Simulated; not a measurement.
# Ca2Ti2Si2O10, r2SCAN: a self-consistent calculation at fixed positions

Program: an electronic-structure code (development build), plane waves with its own PAW datasets. The cell matches entry 9005929 of the Crystallography Open Database, at 0.974 times its volume per atom.

## Input

Lengths are in Å, energies in eV and positions fractional. Keys for the starting density, mixing and convergence are left out.

```yaml
crystal:
  lattice:
    - [-7.011772, 0.0, 0.0]
    - [-1.312157, -4.340248, 2.989317]
    - [-1.312157, 4.340248, 2.989317]
  atoms:
    - { symbol: Ca, position: [0.75, 0.8308, 0.1692] }
    - { symbol: Ca, position: [0.25, 0.1692, 0.8308] }
    - { symbol: Ti, position: [0.5, 0.5, 0.5] }
    - { symbol: Ti, position: [0.0, 0.5, 0.5] }
    - { symbol: Si, position: [0.25, 0.8181, 0.1819] }
    - { symbol: Si, position: [0.75, 0.1819, 0.8181] }
    - { symbol: O, position: [0.25, 0.4301, 0.5699] }
    - { symbol: O, position: [0.75, 0.5699, 0.4301] }
    - { symbol: O, position: [0.0901, 0.115, 0.2504] }
    - { symbol: O, position: [0.4099, 0.7496, 0.885] }
    - { symbol: O, position: [0.9099, 0.885, 0.7496] }
    - { symbol: O, position: [0.5901, 0.2504, 0.115] }
    - { symbol: O, position: [0.6175, 0.1883, 0.6063] }
    - { symbol: O, position: [0.8825, 0.3937, 0.8117] }
    - { symbol: O, position: [0.3825, 0.8117, 0.3937] }
    - { symbol: O, position: [0.1175, 0.6063, 0.1883] }
kpoints:
  mp_grid: { grid: [3, 4, 4], shift: [0.5, 0.0, 0.0] }
magnetization:
  spin_polarized: false
scf:
  occupations: { method: fermi_dirac }
  lower_state_search: "off"
hamiltonian:
  pseudopotentials: { kind: paw }
  xc: r2scan
basis:
  ecutwfc: 500
```

## Result

- Free energy: -15643.1926 eV per cell, -977.6995 eV per atom (its zero depends on the PAW datasets)
- Energy extrapolated to zero smearing: -15643.1926 eV per cell
- Valence electrons: 112
- k-points at the start of the run: 17
- Spin: not polarised

Electrons near each atom are the smooth valence density's integral over a sphere (radii in Å: Ca 1.40, Ti 1.40, Si 1.40, O 0.95). The spheres may overlap, only waves up to 11 Å⁻¹ are summed, and the values aren't ionic charges.

| Atom | Electrons |
|---|---|
| Ca 1 | 8.52 |
| Ca 2 | 8.52 |
| Ti 3 | 12.04 |
| Ti 4 | 12.04 |
| Si 5 | 7.29 |
| Si 6 | 7.29 |
| O 7 | 5.84 |
| O 8 | 5.84 |
| O 9 | 5.90 |
| O 10 | 5.90 |
| O 11 | 5.90 |
| O 12 | 5.90 |
| O 13 | 5.89 |
| O 14 | 5.89 |
| O 15 | 5.89 |
| O 16 | 5.89 |

Long-wave Fourier components of the smooth valence density, as its integral over the cell times exp(-iG·r), in electrons:

| h k l | d, Å | Re | Im |
|---|---|---|---|
| 0 0 1 | 4.924 | -15.8 | 0.00 |
| 0 1 0 | 4.924 | -15.8 | 0.00 |
| 1 0 1 | 4.737 | 3.00 | 0.00 |
| 1 1 0 | 4.737 | -3.00 | 0.00 |
| 0 1 -1 | 4.340 | 10.1 | 0.00 |
| 1 1 -1 | 3.596 | 0.41 | 0.00 |
| 1 -1 1 | 3.596 | -0.41 | 0.00 |
| 1 0 -1 | 3.401 | 1.45 | 0.00 |
| 1 -1 0 | 3.401 | -1.45 | 0.00 |
| 2 0 1 | 3.221 | -27.5 | 0.00 |
| 2 1 0 | 3.221 | -27.5 | 0.00 |
| 2 0 0 | 3.210 | 1.09 | 0.00 |
| 0 1 1 | 2.989 | 29.2 | 0.00 |
| 2 1 1 | 2.826 | -7.13 | 0.00 |

This state isn't known to be the ground state.
